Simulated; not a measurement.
# Rb2Nb2O6, a composed functional: a self-consistent calculation at fixed positions

Program: an electronic-structure code (development build), plane waves with its own PAW datasets. The cell is strained, with displaced atoms. It was generated, and needn't be a real material.

## Input

Lengths are in Å, energies in eV and positions fractional. Keys for the starting density, mixing and convergence are left out.

```yaml
crystal:
  lattice:
    - [7.789681, 0.080534, -0.019612]
    - [0.040267, 3.943814, 0.017494]
    - [-0.010555, 0.018832, 4.262047]
  atoms:
    - { symbol: Rb, position: [0.021842, 0.984853, 0.954083] }
    - { symbol: Rb, position: [0.518979, 0.995992, 0.021457] }
    - { symbol: Nb, position: [0.233635, 0.482586, 0.545775] }
    - { symbol: Nb, position: [0.726616, 0.496073, 0.547111] }
    - { symbol: O, position: [0.211813, 0.502128, 0.971561] }
    - { symbol: O, position: [0.765671, 0.490336, 0.970085] }
    - { symbol: O, position: [0.24139, 0.957158, 0.470149] }
    - { symbol: O, position: [0.76185, 0.048944, 0.51647] }
    - { symbol: O, position: [0.976209, 0.522407, 0.459992] }
    - { symbol: O, position: [0.500471, 0.530944, 0.431273] }
kpoints:
  mp_grid: { grid: [3, 5, 4], shift: [0.5, 0.5, 0.5] }
magnetization:
  spin_polarized: false
scf:
  occupations: { method: gaussian, width: 0.1121 }
  lower_state_search: "off"
hamiltonian:
  pseudopotentials: { kind: paw }
  xc: { exchange: { b88: 0.24, pbe: 0.76 }, correlation: lyp }
basis:
  ecutwfc: 420
```

## Result

- Free energy: -19066.0693 eV per cell, -1906.6069 eV per atom (its zero depends on the PAW datasets)
- Energy extrapolated to zero smearing: -19066.0693 eV per cell
- Valence electrons: 80
- k-points at the start of the run: 30
- Spin: not polarised

Electrons near each atom are the smooth valence density's integral over a sphere (radii in Å: Rb 1.40, Nb 1.40, O 0.95). The spheres may overlap, only waves up to 11 Å⁻¹ are summed, and the values aren't ionic charges.

| Atom | Electrons |
|---|---|
| Rb 1 | 7.67 |
| Rb 2 | 7.60 |
| Nb 3 | 11.94 |
| Nb 4 | 12.65 |
| O 5 | 5.77 |
| O 6 | 5.77 |
| O 7 | 5.78 |
| O 8 | 5.84 |
| O 9 | 5.74 |
| O 10 | 5.84 |

Long-wave Fourier components of the smooth valence density, as the integral over the cell of the density times exp(-iG·r), in electrons:

| h k l | d, Å | Re | Im |
|---|---|---|---|
| 1 0 0 | 7.788 | 2.23 | 0.89 |
| 0 0 1 | 4.262 | -15.4 | 4.00 |
| 0 1 0 | 3.943 | -16.2 | 0.82 |
| 2 0 0 | 3.894 | -15.1 | -6.60 |
| 1 0 -1 | 3.747 | 2.09 | -4.02 |
| 1 0 1 | 3.731 | -0.15 | 2.59 |
| 1 1 0 | 3.547 | 1.86 | -1.11 |
| 1 -1 0 | 3.489 | -3.24 | -1.03 |
| 0 1 1 | 2.907 | 12.2 | -2.34 |
| 2 0 -1 | 2.882 | 10.2 | 5.66 |
| 0 1 -1 | 2.881 | 9.95 | 2.08 |
| 2 0 1 | 2.868 | 13.1 | -8.57 |
| 2 1 0 | 2.800 | 10.8 | 4.25 |
| 2 -1 0 | 2.743 | 10.2 | -1.77 |

This state isn't known to be the ground state.
